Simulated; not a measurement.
# Pr2Se6Yb2, r2SCAN: a self-consistent calculation at fixed positions

Program: an electronic-structure code (development build), plane waves with its own PAW datasets. The cell is a known structure type with other elements put in, at an estimated volume. It was generated, and needn't be a real material.

## Input

Lengths are in Å, energies in eV and positions fractional. Keys for the starting density, mixing and convergence are left out.

```yaml
crystal:
  lattice:
    - [3.984803, 0.0, 0.0]
    - [1.992401, -6.53115, 0.0]
    - [0.0, 0.0, -9.876862]
  atoms:
    - { symbol: Pr, position: [0.7494, 0.5012, 0.75] }
    - { symbol: Pr, position: [0.2506, 0.4988, 0.25] }
    - { symbol: Se, position: [0.35482, 0.29036, 0.93481] }
    - { symbol: Se, position: [0.64518, 0.70964, 0.43481] }
    - { symbol: Se, position: [0.64518, 0.70964, 0.06519] }
    - { symbol: Se, position: [0.35482, 0.29036, 0.56519] }
    - { symbol: Se, position: [0.09061, 0.81878, 0.75] }
    - { symbol: Se, position: [0.90939, 0.18122, 0.25] }
    - { symbol: Yb, position: [0.0, 0.0, 0.0] }
    - { symbol: Yb, position: [0.0, 0.0, 0.5] }
kpoints:
  mp_grid: { grid: [5, 3, 2], shift: [0.0, 0.0, 0.5] }
magnetization:
  spin_polarized: false
scf:
  occupations: { method: fermi_dirac }
  lower_state_search: standard
hamiltonian:
  pseudopotentials: { kind: paw }
  xc: r2scan
basis:
  ecutwfc: 500
```

## Result

- Free energy: -74395.7357 eV per cell, -7439.5736 eV per atom (its zero depends on the PAW datasets)
- Energy extrapolated to zero smearing: -74395.2998 eV per cell
- Valence electrons: 170
- k-points at the start of the run: 8
- Spin: not polarised

Electrons near each atom are the smooth valence density's integral over a sphere (radii in Å: Pr 1.40, Se 1.40, Yb 1.40). The spheres may overlap, only waves up to 11 Å⁻¹ are summed, and the values aren't ionic charges.

| Atom | Electrons |
|---|---|
| Pr 1 | 10.27 |
| Pr 2 | 10.27 |
| Se 3 | 15.13 |
| Se 4 | 15.13 |
| Se 5 | 15.13 |
| Se 6 | 15.13 |
| Se 7 | 15.21 |
| Se 8 | 15.21 |
| Yb 9 | 22.04 |
| Yb 10 | 22.04 |

Long-wave Fourier components of the smooth valence density, as its integral over the cell times exp(-iG·r), in electrons:

| h k l | d, Å | Re | Im |
|---|---|---|---|
| 0 1 0 | 6.531 | 20.0 | 0.00 |
| 0 1 1 | 5.448 | -4.06 | 0.00 |
| 0 1 -1 | 5.448 | 4.06 | 0.00 |
| 0 0 2 | 4.938 | 32.5 | 0.00 |
| 0 1 2 | 3.939 | 33.2 | 0.00 |
| 0 1 -2 | 3.939 | 33.2 | 0.00 |
| 1 0 0 | 3.811 | 27.3 | 0.00 |
| 1 1 0 | 3.811 | 27.3 | 0.00 |
| 1 0 1 | 3.556 | 14.8 | 0.00 |
| 1 0 -1 | 3.556 | -14.8 | 0.00 |
| 1 1 1 | 3.556 | -14.8 | 0.00 |
| 1 1 -1 | 3.556 | 14.8 | 0.00 |
| 0 2 0 | 3.266 | -8.56 | 0.00 |
| 0 2 1 | 3.100 | -25.4 | 0.00 |

This state isn't known to be the ground state.
